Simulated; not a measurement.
# Br2O2Ho2, LDA: a self-consistent calculation at fixed positions

Program: an electronic-structure code (development build), plane waves with its own PAW datasets. The cell is a known structure type with other elements put in, at an estimated volume. It was generated, and needn't be a real material.

## Input

Lengths are in Å, energies in eV and positions fractional. Keys for the starting density, mixing and convergence are left out.

```yaml
crystal:
  lattice:
    - [4.09293727, 0.0, 0.0]
    - [0.0, 4.09293727, 0.0]
    - [0.0, 0.0, 6.83816392]
  atoms:
    - { symbol: Br, position: [0.0, 0.5, 0.635] }
    - { symbol: Br, position: [0.5, 0.0, 0.365] }
    - { symbol: O, position: [0.0, 0.0, 0.0] }
    - { symbol: O, position: [0.5, 0.5, 0.0] }
    - { symbol: Ho, position: [0.0, 0.5, 0.178] }
    - { symbol: Ho, position: [0.5, 0.0, 0.822] }
kpoints:
  mp_grid: { grid: [5, 5, 3], shift: [0.0, 0.0, 0.0] }
magnetization:
  spin_polarized: false
scf:
  occupations: { method: gaussian, width: 0.1397 }
  lower_state_search: "off"
hamiltonian:
  pseudopotentials: { kind: paw }
  xc: lda
basis:
  ecutwfc: 420
```

## Result

- Free energy: -28702.9121 eV per cell, -4783.8187 eV per atom (its zero depends on the PAW datasets)
- Energy extrapolated to zero smearing: -28702.6093 eV per cell
- Valence electrons: 68
- k-points at the start of the run: 12
- Spin: not polarised

Electrons near each atom are the smooth valence density's integral over a sphere (radii in Å: Br 1.40, O 0.95, Ho 1.40). The spheres may overlap, only waves up to 11 Å⁻¹ are summed, and the values aren't ionic charges.

| Atom | Electrons |
|---|---|
| Br 1 | 6.10 |
| Br 2 | 6.10 |
| O 3 | 5.56 |
| O 4 | 5.56 |
| Ho 5 | 18.84 |
| Ho 6 | 18.84 |

Long-wave Fourier components of the smooth valence density, as its integral over the cell times exp(-iG·r), in electrons:

| h k l | d, Å | Re | Im |
|---|---|---|---|
| 0 0 1 | 6.838 | 20.2 | 0.00 |
| 0 1 1 | 3.512 | 0.00 | 21.2 |
| 0 1 -1 | 3.512 | 0.00 | -21.2 |
| 1 0 1 | 3.512 | 0.00 | -21.2 |
| 1 0 -1 | 3.512 | 0.00 | 21.2 |
| 0 0 2 | 3.419 | -9.23 | 0.00 |
| 1 1 0 | 2.894 | -22.9 | 0.00 |
| 1 -1 0 | 2.894 | -22.9 | 0.00 |
| 1 1 1 | 2.665 | 0.37 | 0.00 |
| 1 1 -1 | 2.665 | 0.37 | 0.00 |
| 1 -1 1 | 2.665 | 0.37 | 0.00 |
| 1 -1 -1 | 2.665 | 0.37 | 0.00 |
| 0 1 2 | 2.624 | 0.00 | 23.5 |
| 0 1 -2 | 2.624 | 0.00 | -23.5 |

This state isn't known to be the ground state.
